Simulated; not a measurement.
# Hg2In4S8, r2SCAN: a self-consistent calculation at fixed positions

Program: an electronic-structure code (development build), plane waves with its own PAW datasets. The cell is a slab in vacuum. It was generated, and needn't be a real material.

## Input

Lengths are in Å, energies in eV and positions fractional. Keys for the starting density, mixing and convergence are left out.

```yaml
crystal:
  lattice:
    - [7.377782, 0.0, 0.0]
    - [-3.642963, -6.544487, 0.0]
    - [0.0, 0.0, 22.37132856]
  atoms:
    - { symbol: Hg, position: [0.980301, 0.017792, 0.37995061] }
    - { symbol: Hg, position: [0.67206, 0.363688, 0.45400076] }
    - { symbol: In, position: [0.619454, 0.847043, 0.55186363] }
    - { symbol: In, position: [0.144281, 0.844488, 0.55557576] }
    - { symbol: In, position: [0.150565, 0.366269, 0.55425576] }
    - { symbol: In, position: [0.30449, 0.687188, 0.42041963] }
    - { symbol: S, position: [0.030042, 0.574586, 0.48680363] }
    - { symbol: S, position: [0.822059, 0.162399, 0.61215602] }
    - { symbol: S, position: [0.459485, 0.962334, 0.48709881] }
    - { symbol: S, position: [0.964658, 0.031268, 0.49560454] }
    - { symbol: S, position: [0.483755, 0.535966, 0.48337068] }
    - { symbol: S, position: [0.26721, 0.171201, 0.62004939] }
    - { symbol: S, position: [0.311301, 0.692628, 0.61349001] }
    - { symbol: S, position: [0.82389, 0.728415, 0.61492863] }
kpoints:
  mp_grid: { grid: [3, 3, 1], shift: [0.5, 0.5, 0.0] }
magnetization:
  spin_polarized: false
scf:
  occupations: { method: fermi_dirac, width: 0.0153 }
  lower_state_search: "off"
hamiltonian:
  pseudopotentials: { kind: paw }
  xc: r2scan
efield:
  axis: 3
  dipole_correction: true
  amplitude: 0.046
basis:
  ecutwfc: 500
```

## Result

- Free energy: -57347.7261 eV per cell, -4096.2661 eV per atom (its zero depends on the PAW datasets)
- Energy extrapolated to zero smearing: -57347.7190 eV per cell
- Valence electrons: 140
- k-points at the start of the run: 5
- Spin: not polarised

Electrons near each atom are the smooth valence density's integral over a sphere (radii in Å: Hg 1.40, In 1.40, S 1.32). The spheres may overlap, only waves up to 11 Å⁻¹ are summed, and the values aren't ionic charges.

| Atom | Electrons |
|---|---|
| Hg 1 | 18.49 |
| Hg 2 | 18.56 |
| In 3 | 11.78 |
| In 4 | 11.68 |
| In 5 | 11.53 |
| In 6 | 11.63 |
| S 7 | 5.62 |
| S 8 | 5.14 |
| S 9 | 5.58 |
| S 10 | 5.36 |
| S 11 | 5.44 |
| S 12 | 5.10 |
| S 13 | 5.42 |
| S 14 | 5.16 |

Long-wave Fourier components of the smooth valence density, as its integral over the cell times exp(-iG·r), in electrons:

| h k l | d, Å | Re | Im |
|---|---|---|---|
| 0 0 1 | 22.371 | -122 | 1.45 |
| 0 0 2 | 11.186 | 77.8 | -2.30 |
| 0 0 3 | 7.457 | -27.8 | 2.60 |
| 0 1 0 | 6.545 | 10.1 | 9.75 |
| 1 0 0 | 6.446 | 12.9 | -5.23 |
| 1 -1 0 | 6.408 | 4.73 | 10.7 |
| 0 1 1 | 6.281 | -8.95 | -11.7 |
| 0 1 -1 | 6.281 | -1.62 | -5.63 |
| 1 0 1 | 6.194 | -3.20 | -0.21 |
| 1 0 -1 | 6.194 | -12.7 | 8.48 |
| 1 -1 1 | 6.160 | -3.41 | -12.6 |
| 1 -1 -1 | 6.160 | 2.09 | -3.88 |
| 0 1 2 | 5.649 | 0.91 | 7.05 |
| 0 1 -2 | 5.649 | -12.7 | 4.26 |

This state isn't known to be the ground state.
